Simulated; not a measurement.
# H6Cl6, r2SCAN: a self-consistent calculation at fixed positions

Program: an electronic-structure code (development build), plane waves with its own PAW datasets. The cell is a slab in vacuum. It was generated, and needn't be a real material.

## Input

Lengths are in Å, energies in eV and positions fractional. Keys for the starting density, mixing and convergence are left out.

```yaml
crystal:
  lattice:
    - [5.547699, 0.0, 0.0]
    - [0.05681, -6.054822, 0.0]
    - [0.0, 0.0, 23.92252495]
  atoms:
    - { symbol: H, position: [0.839801, 0.99453, 0.35531367] }
    - { symbol: H, position: [0.833256, 0.50279, 0.46287373] }
    - { symbol: H, position: [0.808344, 0.994492, 0.56430297] }
    - { symbol: H, position: [0.326571, 0.523648, 0.42707416] }
    - { symbol: H, position: [0.297145, 0.984694, 0.53161266] }
    - { symbol: H, position: [0.286783, 0.498031, 0.64468634] }
    - { symbol: Cl, position: [0.989262, 0.997875, 0.3841418] }
    - { symbol: Cl, position: [0.976081, 0.517612, 0.49235632] }
    - { symbol: Cl, position: [0.967448, 0.012363, 0.60221566] }
    - { symbol: Cl, position: [0.481273, 0.509961, 0.38786498] }
    - { symbol: Cl, position: [0.493583, 0.991842, 0.49798245] }
    - { symbol: Cl, position: [0.494571, 0.496122, 0.60699373] }
kpoints:
  mp_grid: { grid: [3, 3, 1], shift: [0.0, 0.5, 0.0] }
magnetization:
  spin_polarized: false
scf:
  occupations: { method: fermi_dirac, width: 0.0253 }
  lower_state_search: "off"
hamiltonian:
  pseudopotentials: { kind: paw }
  xc: r2scan
efield:
  axis: 3
  dipole_correction: true
basis:
  ecutwfc: 500
```

## Result

- Free energy: -6600.8396 eV per cell, -550.0700 eV per atom (its zero depends on the PAW datasets)
- Energy extrapolated to zero smearing: -6600.8396 eV per cell
- Valence electrons: 48
- k-points at the start of the run: 5
- Spin: not polarised

Electrons near each atom are the smooth valence density's integral over a sphere (radii in Å: H 0.66, Cl 1.28). The spheres may overlap, only waves up to 11 Å⁻¹ are summed, and the values aren't ionic charges.

| Atom | Electrons |
|---|---|
| H 1 | 1.10 |
| H 2 | 1.12 |
| H 3 | 0.78 |
| H 4 | 0.78 |
| H 5 | 0.68 |
| H 6 | 0.58 |
| Cl 7 | 6.54 |
| Cl 8 | 6.55 |
| Cl 9 | 6.36 |
| Cl 10 | 6.36 |
| Cl 11 | 6.29 |
| Cl 12 | 6.18 |

Long-wave Fourier components of the smooth valence density, as its integral over the cell times exp(-iG·r), in electrons:

| h k l | d, Å | Re | Im |
|---|---|---|---|
| 0 0 1 | 23.922 | -40.2 | -1.15 |
| 0 0 2 | 11.961 | 21.1 | 1.27 |
| 0 0 3 | 7.974 | -0.99 | -0.22 |
| 0 1 0 | 6.055 | 0.04 | 1.05 |
| 0 0 4 | 5.981 | -10.7 | -1.10 |
| 0 1 1 | 5.870 | 0.67 | -1.29 |
| 0 1 -1 | 5.870 | -0.81 | -0.76 |
| 1 0 0 | 5.548 | 0.13 | 1.22 |
| 1 0 1 | 5.404 | -0.19 | -2.06 |
| 1 0 -1 | 5.404 | 0.01 | -0.18 |
| 0 1 2 | 5.402 | -0.97 | 0.39 |
| 0 1 -2 | 5.402 | 1.29 | 1.55 |
| 1 0 2 | 5.033 | 0.42 | 1.91 |
| 1 0 -2 | 5.033 | -0.39 | -0.23 |

This state isn't known to be the ground state.
